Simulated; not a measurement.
# Re, revPBE: a self-consistent calculation at fixed positions

Program: an electronic-structure code (development build), plane waves with its own PAW datasets. The system is an isolated atom, molecule or cluster in a periodic box.

## Input

Lengths are in Å, energies in eV and positions fractional. Keys for the starting density, mixing and convergence are left out.

```yaml
crystal:
  lattice:
    - [9.280619, 0.0, 0.0]
    - [0.0, 10.165771, 0.0]
    - [0.0, 0.0, 9.491545]
  atoms:
    - { symbol: Re, position: [0.416779, 0.968161, 0.628718] }
kpoints:
  mp_grid: { grid: [1, 1, 1], shift: [0.0, 0.0, 0.0] }
magnetization:
  spin_polarized: false
scf:
  occupations: { method: gaussian, width: 0.2461 }
  lower_state_search: "off"
hamiltonian:
  pseudopotentials: { kind: paw }
  xc: revpbe
basis:
  ecutwfc: 420
```

## Result

- Free energy: -10866.9044 eV per cell, -10866.9044 eV per atom (its zero depends on the PAW datasets)
- Energy extrapolated to zero smearing: -10866.5569 eV per cell
- Valence electrons: 15
- k-points at the start of the run: 1
- Spin: not polarised

Electrons near each atom are the smooth valence density's integral over a sphere (radii in Å: Re 1.40). The spheres may overlap, only waves up to 11 Å⁻¹ are summed, and the values aren't ionic charges.

| Atom | Electrons |
|---|---|
| Re 1 | 12.87 |

Long-wave Fourier components of the smooth valence density, as its integral over the cell times exp(-iG·r), in electrons:

| h k l | d, Å | Re | Im |
|---|---|---|---|
| 0 1 0 | 10.166 | 13.8 | 2.79 |
| 0 0 1 | 9.492 | -9.61 | 10.1 |
| 1 0 0 | 9.281 | -12.0 | -6.93 |
| 0 1 1 | 6.938 | -10.7 | 7.49 |
| 0 1 -1 | 6.938 | -6.97 | -11.1 |
| 1 1 0 | 6.854 | -9.79 | -8.63 |
| 1 -1 0 | 6.854 | -12.4 | -4.14 |
| 1 0 1 | 6.636 | 12.4 | -3.65 |
| 1 0 -1 | 6.636 | 3.06 | 12.6 |
| 1 1 1 | 5.557 | 12.2 | -1.05 |
| 1 1 -1 | 5.557 | 0.48 | 12.2 |
| 1 -1 1 | 5.557 | 10.8 | -5.70 |
| 1 -1 -1 | 5.557 | 5.19 | 11.0 |
| 0 2 0 | 5.083 | 10.8 | 4.58 |

This state isn't known to be the ground state.
